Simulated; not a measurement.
# As4Te6, PBE: a self-consistent calculation at fixed positions

Program: an electronic-structure code (development build), plane waves with its own PAW datasets. The cell is a slab in vacuum. It was generated, and needn't be a real material.

## Input

Lengths are in Å, energies in eV and positions fractional. Keys for the starting density, mixing and convergence are left out.

```yaml
crystal:
  lattice:
    - [4.072452, 0.0, 0.0]
    - [0.472827, -10.377077, 0.0]
    - [0.0, 0.0, 23.27339939]
  atoms:
    - { symbol: As, position: [0.397429, 0.580897, 0.46356125] }
    - { symbol: As, position: [0.840213, 0.491633, 0.63477617] }
    - { symbol: As, position: [0.871662, 0.889942, 0.51266866] }
    - { symbol: As, position: [0.344213, 0.181913, 0.57280713] }
    - { symbol: Te, position: [0.916422, 0.723696, 0.40430816] }
    - { symbol: Te, position: [0.945553, 0.295394, 0.36522383] }
    - { symbol: Te, position: [0.368663, 0.695218, 0.56711112] }
    - { symbol: Te, position: [0.856984, 0.388417, 0.52875477] }
    - { symbol: Te, position: [0.85831, 0.014075, 0.62724581] }
    - { symbol: Te, position: [0.392437, 0.051325, 0.47201938] }
kpoints:
  mp_grid: { grid: [5, 2, 1], shift: [0.5, 0.5, 0.0] }
magnetization:
  spin_polarized: false
scf:
  occupations: { method: fermi_dirac, width: 0.0999 }
  lower_state_search: "off"
hamiltonian:
  pseudopotentials: { kind: paw }
  xc: pbe
efield:
  axis: 3
  dipole_correction: true
basis:
  ecutwfc: 420
```

## Result

- Free energy: -61300.7588 eV per cell, -6130.0759 eV per atom (its zero depends on the PAW datasets)
- Energy extrapolated to zero smearing: -61300.6464 eV per cell
- Valence electrons: 156
- k-points at the start of the run: 5
- Spin: not polarised

Electrons near each atom are the smooth valence density's integral over a sphere (radii in Å: As 1.40, Te 1.40). The spheres may overlap, only waves up to 11 Å⁻¹ are summed, and the values aren't ionic charges.

| Atom | Electrons |
|---|---|
| As 1 | 13.71 |
| As 2 | 13.59 |
| As 3 | 13.74 |
| As 4 | 13.67 |
| Te 5 | 13.95 |
| Te 6 | 13.82 |
| Te 7 | 13.95 |
| Te 8 | 13.97 |
| Te 9 | 13.96 |
| Te 10 | 13.99 |

Long-wave Fourier components of the smooth valence density, as its integral over the cell times exp(-iG·r), in electrons:

| h k l | d, Å | Re | Im |
|---|---|---|---|
| 0 0 1 | 23.273 | -133 | 12.6 |
| 0 0 2 | 11.637 | 76.4 | -19.2 |
| 0 1 0 | 10.377 | -3.90 | 0.96 |
| 0 1 1 | 9.478 | 2.37 | 0.28 |
| 0 1 -1 | 9.478 | 0.94 | -8.37 |
| 0 0 3 | 7.758 | -18.8 | 17.6 |
| 0 1 2 | 7.745 | -1.17 | 3.84 |
| 0 1 -2 | 7.745 | 7.95 | 16.5 |
| 0 1 3 | 6.213 | 3.40 | -7.79 |
| 0 1 -3 | 6.213 | -18.5 | -17.8 |
| 0 0 4 | 5.818 | -13.5 | -10.4 |
| 0 2 0 | 5.189 | 5.56 | -9.29 |
| 0 1 4 | 5.075 | -7.44 | 6.97 |
| 0 1 -4 | 5.075 | 23.8 | 9.22 |

This state isn't known to be the ground state.
